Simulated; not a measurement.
# MnNiF6, PBEsol: a self-consistent calculation at fixed positions

Program: an electronic-structure code (development build), plane waves with its own PAW datasets. The cell is a known structure type with other elements put in, at an estimated volume. It was generated, and needn't be a real material.

## Input

Lengths are in Å, energies in eV and positions fractional. Keys for the starting density, mixing and convergence are left out.

```yaml
crystal:
  lattice:
    - [5.35023925, 0.0, 0.0]
    - [-2.67511912, 4.63344629, 0.0]
    - [0.0, -3.08896115, 4.7686873]
  atoms:
    - { symbol: Mn, position: [0.5, 0.0, 0.5], spin: 4.5, spin_axis: [0.07149, 0.24785, -0.96616] }
    - { symbol: Ni, position: [0.0, 0.0, 0.0], spin: 2, spin_axis: [0.80037, -0.59794, 0.04334] }
    - { symbol: F, position: [0.3427, 0.4819, 0.2427] }
    - { symbol: F, position: [0.7608, 0.1035, 0.2427] }
    - { symbol: F, position: [0.1392, 0.9, 0.2427] }
    - { symbol: F, position: [0.6573, 0.5181, 0.7573] }
    - { symbol: F, position: [0.2392, 0.8965, 0.7573] }
    - { symbol: F, position: [0.8608, 0.1, 0.7573] }
kpoints:
  mp_grid: { grid: [4, 5, 4], shift: [0.5, 0.0, 0.0] }
magnetization:
  noncollinear: true
  spin_orbit: false
scf:
  occupations: { method: cold, width: 0.1397 }
hamiltonian:
  pseudopotentials: { kind: paw }
  xc: pbesol
basis:
  ecutwfc: 420
```

## Result

- Free energy: -14473.9122 eV per cell, -1809.2390 eV per atom (its zero depends on the PAW datasets)
- Energy extrapolated to zero smearing: -14473.9256 eV per cell
- Valence electrons: 75
- k-points at the start of the run: 40
- Spin: spinor wavefunctions
- Total spin moment of the cell: about (1.8, 0.1, -4.4) μB

Electrons near each atom are the smooth valence density's integral over a sphere (radii in Å: Mn 1.40, Ni 1.38, F 0.96). The spheres may overlap, only waves up to 11 Å⁻¹ are summed, and the values aren't ionic charges. The spin moments are the program's own, under a smooth weight round each atom that overlaps its neighbours', so an atom can show some of a neighbour's spin and they needn't add up to the total.

| Atom | Electrons | Spin moment (x, y, z), μB |
|---|---|---|
| Mn 1 | 13.94 | 1.32, 0.04, -3.24 |
| Ni 2 | 17.79 | 0.30, 0.01, -0.75 |
| F 3 | 6.62 | 0.06, 0.00, -0.14 |
| F 4 | 6.61 | 0.05, 0.00, -0.13 |
| F 5 | 6.61 | 0.06, 0.00, -0.13 |
| F 6 | 6.62 | 0.06, 0.00, -0.14 |
| F 7 | 6.61 | 0.05, 0.00, -0.13 |
| F 8 | 6.61 | 0.06, 0.00, -0.13 |

Long-wave Fourier components of the smooth valence density, as its integral over the cell times exp(-iG·r), in electrons:

| h k l | d, Å | Re | Im |
|---|---|---|---|
| 0 0 1 | 4.769 | 5.01 | 0.00 |
| 0 1 -1 | 4.408 | 5.24 | 0.00 |
| 1 0 0 | 4.408 | 5.24 | 0.00 |
| 1 -1 0 | 4.408 | 5.24 | 0.00 |
| 0 1 0 | 3.889 | 33.4 | 0.00 |
| 1 0 -1 | 3.889 | 33.4 | 0.00 |
| 1 -1 1 | 3.889 | 33.4 | 0.00 |
| 1 0 1 | 2.831 | 16.4 | 0.00 |
| 1 -1 -1 | 2.831 | 16.4 | 0.00 |
| 0 1 -2 | 2.831 | 16.4 | 0.00 |
| 1 1 -1 | 2.675 | 8.81 | 0.00 |
| 1 -2 1 | 2.675 | 8.81 | 0.00 |
| 2 -1 0 | 2.675 | 8.81 | 0.00 |
| 0 1 1 | 2.434 | 2.11 | 0.00 |

This state isn't known to be the ground state.
